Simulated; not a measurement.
# O3TiLa, a composed functional: a self-consistent calculation at fixed positions

Program: an electronic-structure code (development build), plane waves with its own PAW datasets. The cell matches entry 4124868 of the Crystallography Open Database, at 1.014 times its volume per atom.

## Input

Lengths are in Å, energies in eV and positions fractional. Keys for the starting density, mixing and convergence are left out.

```yaml
crystal:
  lattice:
    - [3.938505, 0.0, 0.0]
    - [0.0, 3.938505, 0.0]
    - [0.0, 0.0, 3.938505]
  atoms:
    - { symbol: O, position: [0.5, 0.5, 0.0], spin: 0.0 }
    - { symbol: O, position: [0.0, 0.5, 0.5], spin: 0.0 }
    - { symbol: O, position: [0.5, 0.0, 0.5], spin: 0.0 }
    - { symbol: Ti, position: [0.5, 0.5, 0.5], spin: 1.0 }
    - { symbol: La, position: [0.0, 0.0, 0.0], spin: 0.0 }
kpoints:
  mp_grid: { grid: [3, 3, 3], shift: [0, 0, 0] }
magnetization:
  spin_polarized: true
scf:
  occupations: { method: fermi_dirac }
hamiltonian:
  pseudopotentials: { kind: paw }
  xc:
    exchange: hjs_pbesol
    correlation: pbesol
    exx: { coeff: 0.19, omega: 0.212 }
basis:
  ecutwfc: 420
```

## Result

The hybrid ran on the mesh above. Its free energy and density were then corrected to a 5×5×5 mesh, by adding the change that a PBEsol run showed between the two meshes.

- Free energy: -10357.2844 eV per cell, -2071.4569 eV per atom (its zero depends on the PAW datasets)
- Valence electrons: 41
- k-points at the start of the run: 4
- Spin: collinear, with every site's spin moment under 0.01 μB

Electrons near each atom are the smooth valence density's integral over a sphere (radii in Å: O 0.95, Ti 1.40, La 1.40). The spheres may overlap, only waves up to 11 Å⁻¹ are summed, and the values aren't ionic charges.

| Atom | Electrons |
|---|---|
| O 1 | 5.75 |
| O 2 | 5.75 |
| O 3 | 5.75 |
| Ti 4 | 12.10 |
| La 5 | 8.07 |

Long-wave Fourier components of the smooth valence density, as the integral over the cell of the density times exp(-iG·r), in electrons:

| h k l | d, Å | Re | Im |
|---|---|---|---|
| 0 0 1 | 3.938 | -8.03 | 0.00 |
| 0 1 0 | 3.938 | -8.03 | 0.00 |
| 1 0 0 | 3.938 | -8.03 | 0.00 |
| 0 1 1 | 2.785 | 5.98 | 0.00 |
| 0 1 -1 | 2.785 | 5.98 | 0.00 |
| 1 0 1 | 2.785 | 5.98 | 0.00 |
| 1 0 -1 | 2.785 | 5.98 | 0.00 |
| 1 1 0 | 2.785 | 5.98 | 0.00 |
| 1 -1 0 | 2.785 | 5.98 | 0.00 |
| 1 1 1 | 2.274 | 7.31 | 0.00 |
| 1 1 -1 | 2.274 | 7.31 | 0.00 |
| 1 -1 1 | 2.274 | 7.31 | 0.00 |
| 1 -1 -1 | 2.274 | 7.31 | 0.00 |
| 0 0 2 | 1.969 | 14.8 | 0.00 |

This state isn't known to be the ground state. A hybrid can settle in a wrong state on a partly filled d or f shell, so these values are doubtful.
